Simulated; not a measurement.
# Cs2Te2Ag, PBE with spin-orbit coupling: a self-consistent calculation at fixed positions

Program: an electronic-structure code (development build), plane waves with its own PAW datasets. The cell is a crystal's, with a point defect. It was generated, and needn't be a real material.

## Input

Lengths are in Å, energies in eV and positions fractional. Keys for the starting density, mixing and convergence are left out.

```yaml
crystal:
  lattice:
    - [4.683785, 0.005839, -0.030288]
    - [-2.336836, 4.042603, 0.008644]
    - [-0.067136, -0.016635, 10.448515]
  atoms:
    - { symbol: Cs, position: [0.980331, 0.980458, 0.00828] }
    - { symbol: Cs, position: [0.977457, 0.957266, 0.491733] }
    - { symbol: Te, position: [0.336221, 0.671762, 0.758226] }
    - { symbol: Te, position: [0.634332, 0.313442, 0.2417] }
    - { symbol: Ag, position: [0.318039, 0.680083, 0.248905] }
kpoints:
  mp_grid: { grid: [5, 5, 2], shift: [0.5, 0.0, 0.0] }
magnetization:
  noncollinear: true
  spin_orbit: true
scf:
  occupations: { method: gaussian, width: 0.0474 }
hamiltonian:
  pseudopotentials: { kind: paw_fr }
  xc: pbe
basis:
  ecutwfc: 420
```

## Result

- Free energy: -32910.8362 eV per cell, -6582.1672 eV per atom (its zero depends on the PAW datasets)
- Energy extrapolated to zero smearing: -32910.8336 eV per cell
- Valence electrons: 69
- k-points at the start of the run: 26
- Spin: spinor wavefunctions, with every site's spin moment under 0.01 μB

Electrons near each atom are the smooth valence density's integral over a sphere (radii in Å: Cs 1.40, Te 1.40, Ag 1.40). The spheres may overlap, only waves up to 11 Å⁻¹ are summed, and the values aren't ionic charges.

| Atom | Electrons |
|---|---|
| Cs 1 | 6.71 |
| Cs 2 | 6.70 |
| Te 3 | 14.01 |
| Te 4 | 14.26 |
| Ag 5 | 18.15 |

Long-wave Fourier components of the smooth valence density, as its integral over the cell times exp(-iG·r), in electrons:

| h k l | d, Å | Re | Im |
|---|---|---|---|
| 0 0 1 | 10.448 | 1.73 | -19.1 |
| 0 0 2 | 5.224 | -30.8 | -0.24 |
| 1 0 0 | 4.058 | -10.6 | -13.6 |
| 1 -1 0 | 4.049 | -11.3 | 10.3 |
| 0 1 0 | 4.045 | -7.14 | 14.9 |
| 1 0 -1 | 3.799 | -5.60 | -7.49 |
| 1 -1 -1 | 3.788 | 8.19 | -7.44 |
| 0 1 -1 | 3.777 | 6.59 | -5.34 |
| 0 1 1 | 3.768 | -7.41 | 4.20 |
| 1 0 1 | 3.766 | 4.11 | 7.00 |
| 1 -1 1 | 3.763 | -9.29 | 8.61 |
| 0 0 3 | 3.483 | -3.51 | 12.7 |
| 1 0 -2 | 3.224 | 22.5 | 13.8 |
| 1 -1 -2 | 3.215 | 26.3 | -10.1 |

A later search on this cell and these settings reached a state 5.1 meV per atom lower, so the state above isn't the ground state.
